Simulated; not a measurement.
# La2Sb2Li2, PBE: a self-consistent calculation at fixed positions

Program: an electronic-structure code (development build), plane waves with its own PAW datasets. The cell is a known structure type with other elements put in, then strained and with its atoms displaced. It was generated, and needn't be a real material.

## Input

Lengths are in Å, energies in eV and positions fractional. Keys for the starting density, mixing and convergence are left out.

```yaml
crystal:
  lattice:
    - [4.738547, 0.027419, 0.03986]
    - [-2.345528, 4.056856, -0.04268]
    - [0.073354, -0.048343, 8.842923]
  atoms:
    - { symbol: La, position: [0.998474, 0.018351, 0.989718] }
    - { symbol: La, position: [0.99022, 0.99149, 0.492732] }
    - { symbol: Sb, position: [0.668317, 0.32507, 0.250802] }
    - { symbol: Sb, position: [0.318076, 0.665514, 0.747508] }
    - { symbol: Li, position: [0.347282, 0.66794, 0.246482] }
    - { symbol: Li, position: [0.666641, 0.341126, 0.750022] }
kpoints:
  mp_grid: { grid: [5, 5, 2], shift: [0.0, 0.5, 0.0] }
magnetization:
  spin_polarized: false
scf:
  occupations: { method: fermi_dirac }
  lower_state_search: "off"
hamiltonian:
  pseudopotentials: { kind: paw }
  xc: pbe
basis:
  ecutwfc: 420
```

## Result

- Free energy: -25883.9701 eV per cell, -4313.9950 eV per atom (its zero depends on the PAW datasets)
- Energy extrapolated to zero smearing: -25883.8949 eV per cell
- Valence electrons: 58
- k-points at the start of the run: 26
- Spin: not polarised

Electrons near each atom are the smooth valence density's integral over a sphere (radii in Å: La 1.40, Sb 1.40, Li 1.40). The spheres may overlap, only waves up to 11 Å⁻¹ are summed, and the values aren't ionic charges.

| Atom | Electrons |
|---|---|
| La 1 | 8.12 |
| La 2 | 8.12 |
| Sb 3 | 13.18 |
| Sb 4 | 13.18 |
| Li 5 | 2.79 |
| Li 6 | 2.80 |

Long-wave Fourier components of the smooth valence density, as its integral over the cell times exp(-iG·r), in electrons:

| h k l | d, Å | Re | Im |
|---|---|---|---|
| 0 0 1 | 8.842 | -0.24 | 0.18 |
| 0 0 2 | 4.421 | -14.7 | 1.12 |
| 1 0 0 | 4.116 | -0.31 | 0.10 |
| 1 -1 0 | 4.074 | -2.46 | 0.66 |
| 0 1 0 | 4.070 | -0.94 | -0.62 |
| 1 0 1 | 3.744 | 15.3 | 0.86 |
| 1 -1 1 | 3.729 | -13.6 | 0.39 |
| 1 0 -1 | 3.719 | -15.1 | -1.27 |
| 0 1 -1 | 3.713 | 14.7 | -0.43 |
| 0 1 1 | 3.682 | -14.6 | -1.51 |
| 1 -1 -1 | 3.672 | 13.5 | 0.74 |
| 1 -1 2 | 3.026 | 19.9 | 1.66 |
| 1 0 2 | 3.026 | 17.6 | 1.53 |
| 0 1 -2 | 3.011 | 17.8 | -1.03 |

This state isn't known to be the ground state.
